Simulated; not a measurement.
# Yb2Cu2Si2, PBE +U: a self-consistent calculation at fixed positions

Program: an electronic-structure code (development build), plane waves with its own PAW datasets. The cell matches entry 1542221 of the Crystallography Open Database, at 0.971 times its volume per atom.

## Input

Lengths are in Å, energies in eV and positions fractional. Keys for the starting density, mixing and convergence are left out.

```yaml
crystal:
  lattice:
    - [4.08964045, 0.0, 0.0]
    - [-2.04482023, 3.54172765, 0.0]
    - [0.0, 0.0, 7.08012814]
  atoms:
    - { symbol: Yb, position: [0.0, 0.0, 0.0], spin: 1.0 }
    - { symbol: Yb, position: [0.0, 0.0, 0.5], spin: 1.0 }
    - { symbol: Cu, position: [0.3333, 0.6667, 0.25], spin: 1.0 }
    - { symbol: Cu, position: [0.6666, 0.3333, 0.75], spin: 1.0 }
    - { symbol: Si, position: [0.3333, 0.6667, 0.75], spin: 0.0 }
    - { symbol: Si, position: [0.6666, 0.3333, 0.25], spin: 0.0 }
kpoints:
  mp_grid: { grid: [5, 5, 3], shift: [0.0, 0.0, 0.5] }
magnetization:
  spin_polarized: true
scf:
  occupations: { method: fermi_dirac, width: 0.025 }
  lower_state_search: "off"
hamiltonian:
  pseudopotentials: { kind: paw }
  xc: pbe
  hubbard:
    projectors: all-electron-ortho-atomic
    sites: [{ species: Cu, l: d, u_eff: 1.18 }]
basis:
  ecutwfc: 420
```

## Result

- Free energy: -42114.3525 eV per cell, -7019.0588 eV per atom (its zero depends on the PAW datasets)
- Energy extrapolated to zero smearing: -42114.3441 eV per cell
- Valence electrons: 94
- k-points at the start of the run: 18
- Spin: collinear, with every site's spin moment under 0.01 μB

Electrons near each atom are the smooth valence density's integral over a sphere (radii in Å: Yb 1.40, Cu 1.40, Si 1.40). The spheres may overlap, only waves up to 11 Å⁻¹ are summed, and the values aren't ionic charges.

| Atom | Electrons |
|---|---|
| Yb 1 | 22.12 |
| Yb 2 | 22.12 |
| Cu 3 | 18.90 |
| Cu 4 | 18.90 |
| Si 5 | 3.55 |
| Si 6 | 3.55 |

Long-wave Fourier components of the smooth valence density, as its integral over the cell times exp(-iG·r), in electrons:

| h k l | d, Å | Re | Im |
|---|---|---|---|
| 1 0 0 | 3.542 | 18.7 | -0.01 |
| 1 -1 0 | 3.542 | 18.7 | -0.01 |
| 0 1 0 | 3.542 | 18.7 | 0.00 |
| 0 0 2 | 3.540 | 1.48 | 0.00 |
| 1 0 1 | 3.167 | -23.6 | -0.01 |
| 1 0 -1 | 3.167 | 23.6 | 0.01 |
| 1 -1 1 | 3.167 | 23.6 | 0.01 |
| 1 -1 -1 | 3.167 | -23.6 | -0.01 |
| 0 1 1 | 3.167 | 23.6 | 0.00 |
| 0 1 -1 | 3.167 | -23.6 | 0.00 |
| 1 0 2 | 2.504 | 42.8 | 0.00 |
| 1 0 -2 | 2.504 | 42.8 | 0.00 |
| 1 -1 2 | 2.504 | 42.8 | 0.00 |
| 1 -1 -2 | 2.504 | 42.8 | 0.00 |

This state isn't known to be the ground state.
